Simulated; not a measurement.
# Bi2Sr6, PBE: a self-consistent calculation at fixed positions

Program: an electronic-structure code (development build), plane waves with its own PAW datasets. The cell is a known structure type with other elements put in, then strained and with its atoms displaced. It was generated, and needn't be a real material.

## Input

Lengths are in Å, energies in eV and positions fractional. Keys for the starting density, mixing and convergence are left out.

```yaml
crystal:
  lattice:
    - [5.918987, 0.029477, 0.004626]
    - [-2.933965, 5.06229, -0.047014]
    - [0.008199, -0.091475, 10.575449]
  atoms:
    - { symbol: Bi, position: [0.275499, 0.631608, 0.255331] }
    - { symbol: Bi, position: [0.671614, 0.357574, 0.774894] }
    - { symbol: Sr, position: [0.032727, 0.994575, 0.255977] }
    - { symbol: Sr, position: [0.98352, 0.939818, 0.762266] }
    - { symbol: Sr, position: [0.350597, 0.652641, 0.607027] }
    - { symbol: Sr, position: [0.634204, 0.336486, 0.0651] }
    - { symbol: Sr, position: [0.330674, 0.67414, 0.933062] }
    - { symbol: Sr, position: [0.702445, 0.326569, 0.394503] }
kpoints:
  mp_grid: { grid: [4, 4, 2], shift: [0.5, 0.5, 0.5] }
magnetization:
  spin_polarized: false
scf:
  occupations: { method: gaussian, width: 0.0415 }
  lower_state_search: "off"
hamiltonian:
  pseudopotentials: { kind: paw }
  xc: pbe
basis:
  ecutwfc: 420
```

## Result

- Free energy: -46059.8620 eV per cell, -5757.4827 eV per atom (its zero depends on the PAW datasets)
- Energy extrapolated to zero smearing: -46059.8596 eV per cell
- Valence electrons: 90
- k-points at the start of the run: 16
- Spin: not polarised

Electrons near each atom are the smooth valence density's integral over a sphere (radii in Å: Bi 1.40, Sr 1.40). The spheres may overlap, only waves up to 11 Å⁻¹ are summed, and the values aren't ionic charges.

| Atom | Electrons |
|---|---|
| Bi 1 | 12.96 |
| Bi 2 | 12.98 |
| Sr 3 | 8.07 |
| Sr 4 | 8.08 |
| Sr 5 | 8.02 |
| Sr 6 | 8.09 |
| Sr 7 | 8.07 |
| Sr 8 | 8.03 |

Long-wave Fourier components of the smooth valence density, as its integral over the cell times exp(-iG·r), in electrons:

| h k l | d, Å | Re | Im |
|---|---|---|---|
| 0 0 1 | 10.574 | 4.51 | -0.02 |
| 0 0 2 | 5.287 | -24.4 | 6.25 |
| 1 0 0 | 5.136 | -7.73 | -1.82 |
| 1 -1 0 | 5.091 | -11.4 | -4.43 |
| 0 1 0 | 5.076 | -15.8 | 2.17 |
| 1 0 -1 | 4.633 | 8.36 | 4.65 |
| 0 1 -1 | 4.608 | -3.97 | -0.71 |
| 1 0 1 | 4.606 | -14.2 | -3.77 |
| 1 -1 1 | 4.606 | 7.62 | -0.66 |
| 1 -1 -1 | 4.569 | -7.53 | -7.42 |
| 0 1 1 | 4.545 | 1.70 | -1.07 |
| 1 0 -2 | 3.697 | -5.73 | -0.18 |
| 0 1 -2 | 3.694 | -7.07 | -2.09 |
| 1 -1 2 | 3.686 | -1.55 | -0.12 |

This state isn't known to be the ground state.
